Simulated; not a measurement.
# SmSn2, r2SCAN: a self-consistent calculation at fixed positions

Program: an electronic-structure code (development build), plane waves with its own PAW datasets. The cell is a known structure type with other elements put in, at an estimated volume. It was generated, and needn't be a real material.

## Input

Lengths are in Å, energies in eV and positions fractional. Keys for the starting density, mixing and convergence are left out.

```yaml
crystal:
  lattice:
    - [4.562353, 0.0, 0.0]
    - [-2.281176, 3.951116, 0.0]
    - [0.0, 0.0, 4.506333]
  atoms:
    - { symbol: Sm, position: [0.0, 0.0, 0.0] }
    - { symbol: Sn, position: [0.3333, 0.6667, 0.5] }
    - { symbol: Sn, position: [0.6666, 0.3333, 0.5] }
kpoints:
  mp_grid: { grid: [5, 5, 4], shift: [0.0, 0.0, 0.0] }
magnetization:
  spin_polarized: false
scf:
  occupations: { method: gaussian, width: 0.0145 }
  lower_state_search: standard
hamiltonian:
  pseudopotentials: { kind: paw }
  xc: r2scan
basis:
  ecutwfc: 500
```

## Result

- Free energy: -20331.3200 eV per cell, -6777.1067 eV per atom (its zero depends on the PAW datasets)
- Energy extrapolated to zero smearing: -20331.3199 eV per cell
- Valence electrons: 44
- k-points at the start of the run: 51 (the crystal's symmetry wasn't imposed)
- Spin: not polarised

Electrons near each atom are the smooth valence density's integral over a sphere (radii in Å: Sm 1.40, Sn 1.40). The spheres may overlap, only waves up to 11 Å⁻¹ are summed, and the values aren't ionic charges.

| Atom | Electrons |
|---|---|
| Sm 1 | 13.68 |
| Sn 2 | 12.53 |
| Sn 3 | 12.53 |

Long-wave Fourier components of the smooth valence density, as its integral over the cell times exp(-iG·r), in electrons:

| h k l | d, Å | Re | Im |
|---|---|---|---|
| 0 0 1 | 4.506 | -9.65 | 0.00 |
| 0 1 0 | 3.951 | 0.79 | 0.00 |
| 1 0 0 | 3.951 | 0.79 | 0.00 |
| 1 -1 0 | 3.951 | 0.79 | 0.00 |
| 0 1 1 | 2.971 | 16.7 | 0.00 |
| 0 1 -1 | 2.971 | 16.6 | 0.00 |
| 1 0 1 | 2.971 | 16.7 | 0.00 |
| 1 0 -1 | 2.971 | 16.7 | 0.00 |
| 1 -1 1 | 2.971 | 16.7 | 0.00 |
| 1 -1 -1 | 2.971 | 16.7 | 0.00 |
| 1 1 0 | 2.281 | 18.7 | 0.00 |
| 1 -2 0 | 2.281 | 18.7 | 0.00 |
| 2 -1 0 | 2.281 | 18.7 | 0.01 |
| 0 0 2 | 2.253 | 18.2 | 0.00 |

This state isn't known to be the ground state.
